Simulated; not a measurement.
# S4Tl3Ta, r2SCAN: a self-consistent calculation at fixed positions

Program: an electronic-structure code (development build), plane waves with its own PAW datasets. The cell is a slab in vacuum. It was generated, and needn't be a real material.

## Input

Lengths are in Å, energies in eV and positions fractional. Keys for the starting density, mixing and convergence are left out.

```yaml
crystal:
  lattice:
    - [6.866926, 0.0, 0.0]
    - [-2.450749, -6.458139, 0.0]
    - [0.0, 0.0, 20.48762679]
  atoms:
    - { symbol: S, position: [0.255555, 0.263078, 0.41488456] }
    - { symbol: S, position: [0.754435, 0.753053, 0.48581145] }
    - { symbol: S, position: [0.215131, 0.584711, 0.58199555] }
    - { symbol: S, position: [0.595288, 0.223042, 0.58193076] }
    - { symbol: Tl, position: [0.080104, 0.087585, 0.58322724] }
    - { symbol: Tl, position: [0.31946, 0.830937, 0.45325842] }
    - { symbol: Tl, position: [0.833615, 0.331093, 0.44826904] }
    - { symbol: Ta, position: [0.566383, 0.571595, 0.58511544] }
kpoints:
  mp_grid: { grid: [3, 3, 1], shift: [0.0, 0.0, 0.0] }
magnetization:
  spin_polarized: false
scf:
  occupations: { method: gaussian, width: 0.1258 }
  lower_state_search: "off"
hamiltonian:
  pseudopotentials: { kind: paw }
  xc: r2scan
efield:
  axis: 3
  dipole_correction: true
  amplitude: -0.098
basis:
  ecutwfc: 500
```

## Result

- Free energy: -47942.5457 eV per cell, -5992.8182 eV per atom (its zero depends on the PAW datasets)
- Energy extrapolated to zero smearing: -47942.5034 eV per cell
- Valence electrons: 76
- k-points at the start of the run: 5
- Spin: not polarised

Electrons near each atom are the smooth valence density's integral over a sphere (radii in Å: S 1.32, Tl 1.40, Ta 1.40). The spheres may overlap, only waves up to 11 Å⁻¹ are summed, and the values aren't ionic charges.

| Atom | Electrons |
|---|---|
| S 1 | 4.96 |
| S 2 | 5.16 |
| S 3 | 5.20 |
| S 4 | 5.17 |
| Tl 5 | 11.11 |
| Tl 6 | 11.11 |
| Tl 7 | 11.11 |
| Ta 8 | 10.81 |

Long-wave Fourier components of the smooth valence density, as its integral over the cell times exp(-iG·r), in electrons:

| h k l | d, Å | Re | Im |
|---|---|---|---|
| 0 0 1 | 20.488 | -67.6 | 7.34 |
| 0 0 2 | 10.244 | 45.7 | -10.7 |
| 0 0 3 | 6.829 | -18.2 | 8.08 |
| 0 1 0 | 6.458 | -4.23 | -3.76 |
| 1 0 0 | 6.420 | -2.52 | -3.75 |
| 0 1 1 | 6.159 | 2.76 | 0.89 |
| 0 1 -1 | 6.159 | 4.24 | 3.99 |
| 1 0 1 | 6.126 | 1.52 | 0.67 |
| 1 0 -1 | 6.126 | 2.61 | 4.63 |
| 1 -1 0 | 5.668 | 2.84 | 0.47 |
| 1 -1 1 | 5.463 | -1.65 | 9.88 |
| 1 -1 -1 | 5.463 | -0.69 | -10.6 |
| 0 1 2 | 5.463 | -0.64 | 3.42 |
| 0 1 -2 | 5.463 | -2.65 | -1.58 |

This state isn't known to be the ground state.
